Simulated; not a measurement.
# H2, r2SCAN: a self-consistent calculation at fixed positions

Program: an electronic-structure code (development build), plane waves with its own PAW datasets. The cell is a known structure type with other elements put in, then strained and with its atoms displaced. It was generated, and needn't be a real material.

## Input

Lengths are in Å, energies in eV and positions fractional. Keys for the starting density, mixing and convergence are left out.

```yaml
crystal:
  lattice:
    - [1.318215, 2.298496, -0.023514]
    - [-1.289288, 2.281795, -0.025107]
    - [-0.008259, -1.55114, 2.312522]
  atoms:
    - { symbol: H, position: [0.258351, 0.205776, 0.698527] }
    - { symbol: H, position: [0.760063, 0.767272, 0.302113] }
kpoints:
  mp_grid: { grid: [8, 8, 8], shift: [0.0, 0.5, 0.0] }
magnetization:
  spin_polarized: false
scf:
  occupations: { method: methfessel_paxton, width: 0.0609 }
  lower_state_search: "off"
hamiltonian:
  pseudopotentials: { kind: paw }
  xc: r2scan
basis:
  ecutwfc: 500
```

## Result

- Free energy: -28.7580 eV per cell, -14.3790 eV per atom (its zero depends on the PAW datasets)
- Energy extrapolated to zero smearing: -28.7580 eV per cell
- Valence electrons: 2
- k-points at the start of the run: 256
- Spin: not polarised

Electrons near each atom are the smooth valence density's integral over a sphere (radii in Å: H 0.66). The spheres may overlap, only waves up to 11 Å⁻¹ are summed, and the values aren't ionic charges.

| Atom | Electrons |
|---|---|
| H 1 | 0.43 |
| H 2 | 0.43 |

Long-wave Fourier components of the smooth valence density, as its integral over the cell times exp(-iG·r), in electrons:

| h k l | d, Å | Re | Im |
|---|---|---|---|
| 0 0 1 | 2.296 | -0.34 | 0.00 |
| 1 1 -1 | 2.187 | 0.12 | 0.00 |
| 0 1 0 | 2.134 | 0.18 | 0.02 |
| 1 0 -1 | 1.908 | -0.51 | 0.03 |
| 0 1 -1 | 1.896 | -0.54 | -0.05 |
| 1 1 0 | 1.888 | -0.53 | -0.01 |
| 1 1 -2 | 1.390 | 0.23 | 0.01 |
| 1 0 1 | 1.368 | 0.24 | -0.01 |
| 0 1 1 | 1.361 | 0.21 | 0.02 |
| 2 1 -1 | 1.325 | 0.23 | -0.01 |
| 1 2 -1 | 1.310 | 0.23 | 0.03 |
| 1 -1 0 | 1.304 | 0.22 | -0.03 |
| 1 0 -2 | 1.184 | 0.12 | -0.01 |
| 0 1 -2 | 1.181 | 0.09 | 0.01 |

This state isn't known to be the ground state.
